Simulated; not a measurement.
# Ba2S6Fe4, a composed functional: a self-consistent calculation at fixed positions

Program: an electronic-structure code (development build), plane waves with its own PAW datasets. The cell is a crystal's, with a point defect. It was generated, and needn't be a real material.

## Input

Lengths are in Å, energies in eV and positions fractional. Keys for the starting density, mixing and convergence are left out.

```yaml
crystal:
  lattice:
    - [4.441455, 5.699443, -0.033227]
    - [4.390103, -5.659239, 0.01601]
    - [0.010361, 0.023199, -5.339719]
  atoms:
    - { symbol: Ba, position: [0.682972, 0.314207, 0.755243] }
    - { symbol: Ba, position: [0.323231, 0.687762, 0.259402] }
    - { symbol: S, position: [0.847478, 0.849257, 0.996746] }
    - { symbol: Fe, position: [0.14598, 0.147561, 0.499667] }
    - { symbol: Fe, position: [0.163862, 0.145699, 0.003477] }
    - { symbol: Fe, position: [0.839277, 0.840622, 0.491381] }
    - { symbol: S, position: [0.583925, 0.837971, 0.745844] }
    - { symbol: Fe, position: [0.409961, 0.170021, 0.233113] }
    - { symbol: S, position: [0.826912, 0.591398, 0.25248] }
    - { symbol: S, position: [0.160591, 0.420803, 0.762875] }
    - { symbol: S, position: [0.108282, 0.894349, 0.741571] }
    - { symbol: S, position: [0.894167, 0.123819, 0.243158] }
kpoints:
  mp_grid: { grid: [3, 3, 4], shift: [0.0, 0.0, 0.0] }
magnetization:
  spin_polarized: false
scf:
  occupations: { method: gaussian, width: 0.2066 }
  lower_state_search: "off"
hamiltonian:
  pseudopotentials: { kind: paw }
  xc:
    exchange: { pbe: { weight: 1.0, kappa: 0.54, mu: 0.2575 } }
    correlation: pbe
basis:
  ecutwfc: 420
```

## Result

- Free energy: -35337.3352 eV per cell, -2944.7779 eV per atom (its zero depends on the PAW datasets)
- Energy extrapolated to zero smearing: -35337.1189 eV per cell
- Valence electrons: 120
- k-points at the start of the run: 19
- Spin: not polarised

Electrons near each atom are the smooth valence density's integral over a sphere (radii in Å: Ba 1.40, S 1.32, Fe 1.40). The spheres may overlap, only waves up to 11 Å⁻¹ are summed, and the values aren't ionic charges.

| Atom | Electrons |
|---|---|
| Ba 1 | 7.32 |
| Ba 2 | 7.31 |
| S 3 | 5.44 |
| Fe 4 | 15.94 |
| Fe 5 | 16.05 |
| Fe 6 | 16.00 |
| S 7 | 5.33 |
| Fe 8 | 15.55 |
| S 9 | 5.38 |
| S 10 | 5.27 |
| S 11 | 5.56 |
| S 12 | 5.47 |

Long-wave Fourier components of the smooth valence density, as its integral over the cell times exp(-iG·r), in electrons:

| h k l | d, Å | Re | Im |
|---|---|---|---|
| 1 0 0 | 7.003 | 17.0 | -13.1 |
| 0 1 0 | 6.941 | 31.6 | -15.8 |
| 1 -1 0 | 5.679 | 40.9 | -10.6 |
| 0 0 1 | 5.340 | -8.25 | -10.5 |
| 1 1 0 | 4.416 | -19.0 | -5.99 |
| 1 0 1 | 4.263 | -14.1 | -1.85 |
| 0 1 -1 | 4.237 | 1.34 | -5.49 |
| 1 0 -1 | 4.229 | -0.12 | -17.1 |
| 0 1 1 | 4.228 | -10.3 | -15.1 |
| 1 -1 1 | 3.907 | -18.8 | -5.09 |
| 1 -1 -1 | 3.873 | 0.07 | -0.49 |
| 2 0 0 | 3.501 | -16.1 | -0.27 |
| 2 -1 0 | 3.491 | 22.8 | -0.61 |
| 0 2 0 | 3.471 | -22.7 | -17.2 |

This state isn't known to be the ground state.
